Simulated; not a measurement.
# Ba2Hg2Ge2Se7, PBEsol: a self-consistent calculation at fixed positions

Program: an electronic-structure code (development build), plane waves with its own PAW datasets. The cell is a crystal's, with a point defect. It was generated, and needn't be a real material.

## Input

Lengths are in Å, energies in eV and positions fractional. Keys for the starting density, mixing and convergence are left out.

```yaml
crystal:
  lattice:
    - [-11.55191, -0.046662, -0.143589]
    - [0.01977, -5.34675, 3.230805]
    - [0.065512, 5.373032, 3.274183]
  atoms:
    - { symbol: Ba, position: [0.001255, 0.010759, 0.007515] }
    - { symbol: Ba, position: [0.500245, 0.002735, 0.997235] }
    - { symbol: Hg, position: [0.754544, 0.60092, 0.269227] }
    - { symbol: Hg, position: [0.24687, 0.271109, 0.604874] }
    - { symbol: Ge, position: [0.747923, 0.256248, 0.695571] }
    - { symbol: Ge, position: [0.246398, 0.696243, 0.249614] }
    - { symbol: Se, position: [0.417648, 0.927604, 0.478706] }
    - { symbol: Se, position: [0.081439, 0.919283, 0.475546] }
    - { symbol: Se, position: [0.91832, 0.456647, 0.924101] }
    - { symbol: Se, position: [0.747469, 0.890411, 0.695231] }
    - { symbol: Se, position: [0.24724, 0.687444, 0.886551] }
    - { symbol: Se, position: [0.74882, 0.181355, 0.309001] }
    - { symbol: Se, position: [0.26086, 0.301869, 0.190053] }
kpoints:
  mp_grid: { grid: [2, 3, 3], shift: [0.0, 0.5, 0.5] }
magnetization:
  spin_polarized: false
scf:
  occupations: { method: fermi_dirac, width: 0.0761 }
  lower_state_search: "off"
hamiltonian:
  pseudopotentials: { kind: paw }
  xc: pbesol
total_charge: -1
basis:
  ecutwfc: 420
```

## Result

- Free energy: -85538.2266 eV per cell, -6579.8636 eV per atom (its zero depends on the PAW datasets)
- Energy extrapolated to zero smearing: -85538.1895 eV per cell
- Valence electrons: 201
- k-points at the start of the run: 10
- Spin: not polarised

Electrons near each atom are the smooth valence density's integral over a sphere (radii in Å: Ba 1.40, Hg 1.40, Ge 1.40, Se 1.40). The spheres may overlap, only waves up to 11 Å⁻¹ are summed, and the values aren't ionic charges.

| Atom | Electrons |
|---|---|
| Ba 1 | 7.35 |
| Ba 2 | 7.34 |
| Hg 3 | 18.63 |
| Hg 4 | 18.73 |
| Ge 5 | 13.19 |
| Ge 6 | 13.23 |
| Se 7 | 15.03 |
| Se 8 | 15.03 |
| Se 9 | 15.07 |
| Se 10 | 15.20 |
| Se 11 | 15.26 |
| Se 12 | 15.13 |
| Se 13 | 15.11 |

Long-wave Fourier components of the smooth valence density, as its integral over the cell times exp(-iG·r), in electrons:

| h k l | d, Å | Re | Im |
|---|---|---|---|
| 1 0 0 | 11.549 | 13.5 | -7.59 |
| 2 0 0 | 5.774 | -80.1 | 12.3 |
| 0 0 1 | 5.580 | -15.3 | -8.72 |
| 0 1 0 | 5.541 | 11.5 | -3.10 |
| 0 1 -1 | 5.360 | -36.9 | -5.28 |
| 1 0 -1 | 5.076 | 15.9 | -3.67 |
| 1 -1 0 | 5.030 | -20.7 | 1.20 |
| 1 0 1 | 4.973 | 5.11 | 6.57 |
| 1 1 0 | 4.962 | -4.02 | -1.85 |
| 1 1 -1 | 4.877 | 8.75 | 8.59 |
| 1 -1 1 | 4.846 | -34.2 | 2.91 |
| 2 0 -1 | 4.066 | 17.5 | -0.17 |
| 2 -1 0 | 4.033 | 23.2 | -25.8 |
| 2 1 0 | 3.963 | 31.9 | 2.84 |

This state isn't known to be the ground state.
